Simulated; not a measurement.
# CrLiO2, a composed functional: a self-consistent calculation at fixed positions

Program: an electronic-structure code (development build), plane waves with its own PAW datasets. The cell is a known structure type with other elements put in, at an estimated volume. It was generated, and needn't be a real material.

## Input

Lengths are in Å, energies in eV and positions fractional. Keys for the starting density, mixing and convergence are left out.

```yaml
crystal:
  lattice:
    - [3.02197, 0.0, 0.0]
    - [-1.510985, 0.872369, 4.769779]
    - [1.510985, -2.617106, 0.0]
  atoms:
    - { symbol: Cr, position: [0.0, 0.0, 0.0], spin: 3.0 }
    - { symbol: Li, position: [0.5, 0.5, 0.5], spin: 0.0 }
    - { symbol: O, position: [0.25, 0.75, 0.25], spin: 0.0 }
    - { symbol: O, position: [0.75, 0.25, 0.75], spin: 0.0 }
kpoints:
  mp_grid: { grid: [4, 2, 4], shift: [0, 0, 0] }
magnetization:
  spin_polarized: true
scf:
  occupations: { method: fermi_dirac, width: 0.0344 }
hamiltonian:
  pseudopotentials: { kind: paw }
  xc: { preset: r2scan0, exx: 0.091 }
basis:
  ecutwfc: 500
```

## Result

The hybrid ran on the mesh above. Its free energy and density were then corrected to a 7×4×7 mesh, by adding the change that an r2SCAN run showed between the two meshes.

- Free energy: -4728.1176 eV per cell, -1182.0294 eV per atom (its zero depends on the PAW datasets)
- Valence electrons: 29
- k-points at the start of the run: 14
- Spin: collinear
- Total spin moment of the cell: about 3.0 μB

Electrons near each atom are the smooth valence density's integral over a sphere (radii in Å: Cr 1.40, Li 1.40, O 0.95). The spheres may overlap, only waves up to 11 Å⁻¹ are summed, and the values aren't ionic charges. The spin moments are the program's own, from other spheres that don't overlap.

| Atom | Electrons | Spin moment, μB |
|---|---|---|
| Cr 1 | 13.39 | 2.59 |
| Li 2 | 3.35 | 0.00 |
| O 3 | 5.71 | 0.00 |
| O 4 | 5.71 | 0.00 |

Long-wave Fourier components of the smooth valence density, as its integral over the cell times exp(-iG·r), in electrons:

| h k l | d, Å | Re | Im |
|---|---|---|---|
| 0 1 0 | 4.770 | 9.14 | 0.00 |
| 0 0 1 | 2.574 | 6.60 | 0.00 |
| 1 0 0 | 2.574 | 6.60 | 0.00 |
| 1 -1 1 | 2.574 | 6.60 | 0.00 |
| 0 1 -1 | 2.458 | 1.97 | 0.00 |
| 1 0 1 | 2.458 | 1.97 | 0.00 |
| 1 -1 0 | 2.458 | 1.97 | 0.00 |
| 0 2 0 | 2.385 | 2.03 | 0.00 |
| 0 1 1 | 2.112 | 15.1 | 0.00 |
| 1 1 0 | 2.112 | 15.1 | 0.00 |
| 1 -2 1 | 2.112 | 15.1 | 0.00 |
| 0 2 -1 | 1.931 | 4.92 | 0.00 |
| 1 1 1 | 1.931 | 4.92 | 0.00 |
| 1 -2 0 | 1.931 | 4.92 | 0.00 |

This state isn't known to be the ground state. A hybrid can settle in a wrong state on a partly filled d or f shell, so these values are doubtful.
